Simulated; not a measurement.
# Tl3AsS3, PBE0: a self-consistent calculation at fixed positions

Program: an electronic-structure code (development build), plane waves with its own PAW datasets. The cell is strained, with displaced atoms. It was generated, and needn't be a real material.

## Input

Lengths are in Å, energies in eV and positions fractional. Keys for the starting density, mixing and convergence are left out.

```yaml
crystal:
  lattice:
    - [6.096441, -0.00182, -0.000516]
    - [-1.668855, 5.867982, -0.001829]
    - [-1.666905, -2.209722, 5.43842]
  atoms:
    - { symbol: Tl, position: [0.010848, 0.028553, 0.638409] }
    - { symbol: Tl, position: [0.586813, 0.943893, 0.972699] }
    - { symbol: Tl, position: [0.974512, 0.578905, 0.956874] }
    - { symbol: As, position: [0.437419, 0.412826, 0.453242] }
    - { symbol: S, position: [0.412892, 0.400524, 0.057931] }
    - { symbol: S, position: [0.036144, 0.389634, 0.423051] }
    - { symbol: S, position: [0.460283, 0.078196, 0.406994] }
kpoints:
  mp_grid: { grid: [2, 2, 2], shift: [0, 0, 0] }
magnetization:
  spin_polarized: false
scf:
  occupations: { method: gaussian, width: 0.0554 }
hamiltonian:
  pseudopotentials: { kind: paw }
  xc: pbe0
basis:
  ecutwfc: 420
```

## Result

The hybrid ran on the mesh above. Its free energy and density were then corrected to a 4×4×4 mesh, by adding the change that a PBE run showed between the two meshes.

- Free energy: -41900.9380 eV per cell, -5985.8483 eV per atom (its zero depends on the PAW datasets)
- Valence electrons: 72
- k-points at the start of the run: 8
- Spin: not polarised

Electrons near each atom are the smooth valence density's integral over a sphere (radii in Å: Tl 1.40, As 1.40, S 1.32). The spheres may overlap, only waves up to 11 Å⁻¹ are summed, and the values aren't ionic charges.

| Atom | Electrons |
|---|---|
| Tl 1 | 11.19 |
| Tl 2 | 11.15 |
| Tl 3 | 11.12 |
| As 4 | 14.29 |
| S 5 | 5.27 |
| S 6 | 5.24 |
| S 7 | 5.51 |

Long-wave Fourier components of the smooth valence density, as its integral over the cell times exp(-iG·r), in electrons:

| h k l | d, Å | Re | Im |
|---|---|---|---|
| 0 0 1 | 5.438 | -2.60 | 2.26 |
| 0 1 0 | 5.435 | -3.55 | -8.03 |
| 1 0 0 | 5.432 | -4.23 | -3.28 |
| 0 1 -1 | 4.869 | 6.92 | 6.52 |
| 1 -1 0 | 4.867 | 6.70 | 1.08 |
| 1 0 -1 | 4.866 | 5.98 | -2.54 |
| 1 -1 1 | 3.627 | -20.9 | 3.49 |
| 1 -1 -1 | 3.626 | -18.7 | 0.14 |
| 1 1 -1 | 3.625 | -24.0 | -2.97 |
| 0 1 1 | 3.276 | -2.55 | 21.4 |
| 1 0 1 | 3.276 | -0.53 | 19.4 |
| 1 1 0 | 3.275 | -5.52 | 12.6 |
| 0 1 -2 | 2.909 | -9.60 | 8.52 |
| 1 0 -2 | 2.909 | -9.65 | 8.43 |

This state isn't known to be the ground state.
